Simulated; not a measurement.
# Hg2Cu4I8Se8Os2, a composed functional: a self-consistent calculation at fixed positions

Program: an electronic-structure code (development build), plane waves with its own PAW datasets. The cell is a stack of two films. It was generated, and needn't be a real material.

## Input

Lengths are in Å, energies in eV and positions fractional. Keys for the starting density, mixing and convergence are left out.

```yaml
crystal:
  lattice:
    - [6.160302, -8.0e-05, -0.006297]
    - [8.2e-05, -6.324631, 0.002582]
    - [-0.023476, -0.009386, 22.965211]
  atoms:
    - { symbol: Hg, position: [0.868349, 0.966937, 0.095374] }
    - { symbol: Hg, position: [0.866825, 0.954604, 0.35908] }
    - { symbol: Cu, position: [0.362091, 0.964298, 0.230462] }
    - { symbol: Cu, position: [0.361439, 0.962215, 0.484651] }
    - { symbol: Cu, position: [0.857642, 0.462663, 0.220609] }
    - { symbol: Cu, position: [0.85797, 0.452681, 0.48403] }
    - { symbol: I, position: [0.122185, 0.216749, 0.172616] }
    - { symbol: I, position: [0.118786, 0.216161, 0.428364] }
    - { symbol: I, position: [0.615743, 0.221019, 0.034163] }
    - { symbol: I, position: [0.60228, 0.233436, 0.284045] }
    - { symbol: I, position: [0.617608, 0.701708, 0.172355] }
    - { symbol: I, position: [0.598354, 0.69715, 0.421203] }
    - { symbol: I, position: [0.11618, 0.690268, 0.031969] }
    - { symbol: I, position: [0.118368, 0.728392, 0.288591] }
    - { symbol: Se, position: [0.880481, 0.702274, 0.699332] }
    - { symbol: Se, position: [0.370383, 0.134167, 0.935495] }
    - { symbol: Se, position: [0.886868, 0.318974, 0.577795] }
    - { symbol: Se, position: [0.390376, 0.774561, 0.809917] }
    - { symbol: Se, position: [0.454979, 0.291372, 0.688516] }
    - { symbol: Se, position: [0.959482, 0.710906, 0.934386] }
    - { symbol: Se, position: [0.485971, 0.723078, 0.583807] }
    - { symbol: Se, position: [0.956833, 0.14255, 0.818344] }
    - { symbol: Os, position: [0.674145, 0.531879, 0.637148] }
    - { symbol: Os, position: [0.169811, 0.943811, 0.871231] }
kpoints:
  mp_grid: { grid: [3, 3, 1], shift: [0.5, 0.5, 0.5] }
magnetization:
  spin_polarized: false
scf:
  occupations: { method: gaussian, width: 0.1069 }
  lower_state_search: "off"
hamiltonian:
  pseudopotentials: { kind: paw }
  xc: { exchange: r2scan, correlation: pbe }
basis:
  ecutwfc: 500
```

## Result

- Free energy: -181003.5850 eV per cell, -7541.8160 eV per atom (its zero depends on the PAW datasets)
- Energy extrapolated to zero smearing: -181003.5421 eV per cell
- Valence electrons: 412
- k-points at the start of the run: 5
- Spin: not polarised

Electrons near each atom are the smooth valence density's integral over a sphere (radii in Å: Hg 1.40, Cu 1.40, I 1.40, Se 1.40, Os 1.40). The spheres may overlap, only waves up to 11 Å⁻¹ are summed, and the values aren't ionic charges.

| Atom | Electrons |
|---|---|
| Hg 1 | 18.61 |
| Hg 2 | 18.60 |
| Cu 3 | 18.54 |
| Cu 4 | 18.14 |
| Cu 5 | 18.62 |
| Cu 6 | 18.43 |
| I 7 | 15.18 |
| I 8 | 15.16 |
| I 9 | 15.12 |
| I 10 | 15.16 |
| I 11 | 15.18 |
| I 12 | 15.13 |
| I 13 | 15.12 |
| I 14 | 15.17 |
| Se 15 | 15.11 |
| Se 16 | 15.10 |
| Se 17 | 15.15 |
| Se 18 | 15.06 |
| Se 19 | 14.93 |
| Se 20 | 15.05 |
| Se 21 | 15.43 |
| Se 22 | 15.12 |
| Os 23 | 15.34 |
| Os 24 | 15.13 |

Long-wave Fourier components of the smooth valence density, as its integral over the cell times exp(-iG·r), in electrons:

| h k l | d, Å | Re | Im |
|---|---|---|---|
| 0 0 1 | 22.965 | -13.3 | -41.7 |
| 0 0 2 | 11.483 | -5.09 | -3.75 |
| 0 0 3 | 7.655 | -21.2 | 24.1 |
| 0 1 0 | 6.325 | 28.6 | 20.1 |
| 1 0 0 | 6.160 | 20.8 | 25.7 |
| 0 1 1 | 6.099 | 32.6 | -14.5 |
| 0 1 -1 | 6.096 | 44.3 | 24.7 |
| 1 0 -1 | 5.953 | 8.41 | -14.2 |
| 1 0 1 | 5.947 | 36.0 | -41.6 |
| 0 0 4 | 5.741 | 12.0 | 30.2 |
| 0 1 2 | 5.542 | -9.37 | 47.4 |
| 0 1 -2 | 5.538 | 9.37 | -57.1 |
| 1 0 -2 | 5.433 | -36.5 | -23.3 |
| 1 0 2 | 5.424 | 49.6 | 22.9 |

This state isn't known to be the ground state.
